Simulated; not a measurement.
# Cd4Na2, PBE: a self-consistent calculation at fixed positions

Program: an electronic-structure code (development build), plane waves with its own PAW datasets. The cell is a known structure type with other elements put in, at an estimated volume. It was generated, and needn't be a real material.

## Input

Lengths are in Å, energies in eV and positions fractional. Keys for the starting density, mixing and convergence are left out.

```yaml
crystal:
  lattice:
    - [0.0, 4.128467, 4.128467]
    - [4.128467, 0.0, 4.128467]
    - [4.128467, 4.128467, 0.0]
  atoms:
    - { symbol: Cd, position: [0.625, 0.625, 0.625] }
    - { symbol: Cd, position: [0.125, 0.625, 0.625] }
    - { symbol: Cd, position: [0.625, 0.625, 0.125] }
    - { symbol: Cd, position: [0.625, 0.125, 0.625] }
    - { symbol: Na, position: [0.0, 0.0, 0.0] }
    - { symbol: Na, position: [0.25, 0.25, 0.25] }
kpoints:
  mp_grid: { grid: [4, 4, 4], shift: [0.0, 0.0, 0.0] }
magnetization:
  spin_polarized: false
scf:
  occupations: { method: fermi_dirac, width: 0.1071 }
  lower_state_search: "off"
hamiltonian:
  pseudopotentials: { kind: paw }
  xc: pbe
basis:
  ecutwfc: 420
```

## Result

- Free energy: -35991.5416 eV per cell, -5998.5903 eV per atom (its zero depends on the PAW datasets)
- Energy extrapolated to zero smearing: -35991.5242 eV per cell
- Valence electrons: 98
- k-points at the start of the run: 8
- Spin: not polarised

Electrons near each atom are the smooth valence density's integral over a sphere (radii in Å: Cd 1.40, Na 1.40). The spheres may overlap, only waves up to 11 Å⁻¹ are summed, and the values aren't ionic charges.

| Atom | Electrons |
|---|---|
| Cd 1 | 18.79 |
| Cd 2 | 18.79 |
| Cd 3 | 18.79 |
| Cd 4 | 18.79 |
| Na 5 | 8.27 |
| Na 6 | 8.27 |

Long-wave Fourier components of the smooth valence density, as its integral over the cell times exp(-iG·r), in electrons:

| h k l | d, Å | Re | Im |
|---|---|---|---|
| 0 0 1 | 4.767 | -16.1 | 16.1 |
| 0 1 0 | 4.767 | -16.1 | 16.1 |
| 1 0 0 | 4.767 | -16.1 | 16.1 |
| 1 1 1 | 4.767 | -16.1 | -16.1 |
| 0 1 -1 | 2.919 | 13.1 | 0.00 |
| 1 0 -1 | 2.919 | 13.1 | 0.00 |
| 1 1 2 | 2.919 | 13.1 | 0.00 |
| 1 2 1 | 2.919 | 13.1 | 0.00 |
| 1 -1 0 | 2.919 | 13.1 | 0.00 |
| 2 1 1 | 2.919 | 13.1 | 0.00 |
| 0 1 2 | 2.490 | 22.5 | 22.5 |
| 0 2 1 | 2.490 | 22.5 | 22.5 |
| 1 0 2 | 2.490 | 22.5 | 22.5 |
| 1 1 -1 | 2.490 | 22.5 | -22.5 |

This state isn't known to be the ground state.
